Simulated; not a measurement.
# SeZn, PBE: a self-consistent calculation at fixed positions

Program: an electronic-structure code (development build), plane waves with its own PAW datasets. The cell matches entry 1538613 of the Crystallography Open Database, at 0.960 times its volume per atom.

## Input

Lengths are in Å, energies in eV and positions fractional. Keys for the starting density, mixing and convergence are left out.

```yaml
crystal:
  lattice:
    - [0.0, 2.847752, 2.847752]
    - [2.847752, 0.0, 2.847752]
    - [2.847752, 2.847752, 0.0]
  atoms:
    - { symbol: Se, position: [0.0, 0.0, 0.0] }
    - { symbol: Zn, position: [0.25, 0.25, 0.25] }
kpoints:
  mp_grid: { grid: [6, 6, 6], shift: [0.0, 0.0, 0.0] }
magnetization:
  spin_polarized: false
scf:
  occupations: { method: fermi_dirac, width: 0.0108 }
  lower_state_search: "off"
hamiltonian:
  pseudopotentials: { kind: paw }
  xc: pbe
basis:
  ecutwfc: 420
```

## Result

- Free energy: -8789.5280 eV per cell, -4394.7640 eV per atom (its zero depends on the PAW datasets)
- Energy extrapolated to zero smearing: -8789.5280 eV per cell
- Valence electrons: 28
- k-points at the start of the run: 16
- Spin: not polarised

Electrons near each atom are the smooth valence density's integral over a sphere (radii in Å: Se 1.40, Zn 1.40). The spheres may overlap, only waves up to 11 Å⁻¹ are summed, and the values aren't ionic charges.

| Atom | Electrons |
|---|---|
| Se 1 | 15.16 |
| Zn 2 | 11.32 |

Long-wave Fourier components of the smooth valence density, as its integral over the cell times exp(-iG·r), in electrons:

| h k l | d, Å | Re | Im |
|---|---|---|---|
| 1 1 1 | 3.288 | 11.5 | 8.80 |
| 0 0 1 | 3.288 | 11.5 | -8.80 |
| 0 1 0 | 3.288 | 11.5 | -8.80 |
| 1 0 0 | 3.288 | 11.5 | -8.80 |
| 0 1 1 | 2.848 | 2.35 | 0.00 |
| 1 0 1 | 2.848 | 2.35 | 0.00 |
| 1 1 0 | 2.848 | 2.35 | 0.00 |
| 0 1 -1 | 2.014 | 14.2 | 0.00 |
| 1 0 -1 | 2.014 | 14.2 | 0.00 |
| 1 1 2 | 2.014 | 14.2 | 0.00 |
| 1 2 1 | 2.014 | 14.2 | 0.00 |
| 1 -1 0 | 2.014 | 14.2 | 0.00 |
| 2 1 1 | 2.014 | 14.2 | 0.00 |
| 0 2 1 | 1.717 | 6.56 | 5.56 |

This state isn't known to be the ground state.
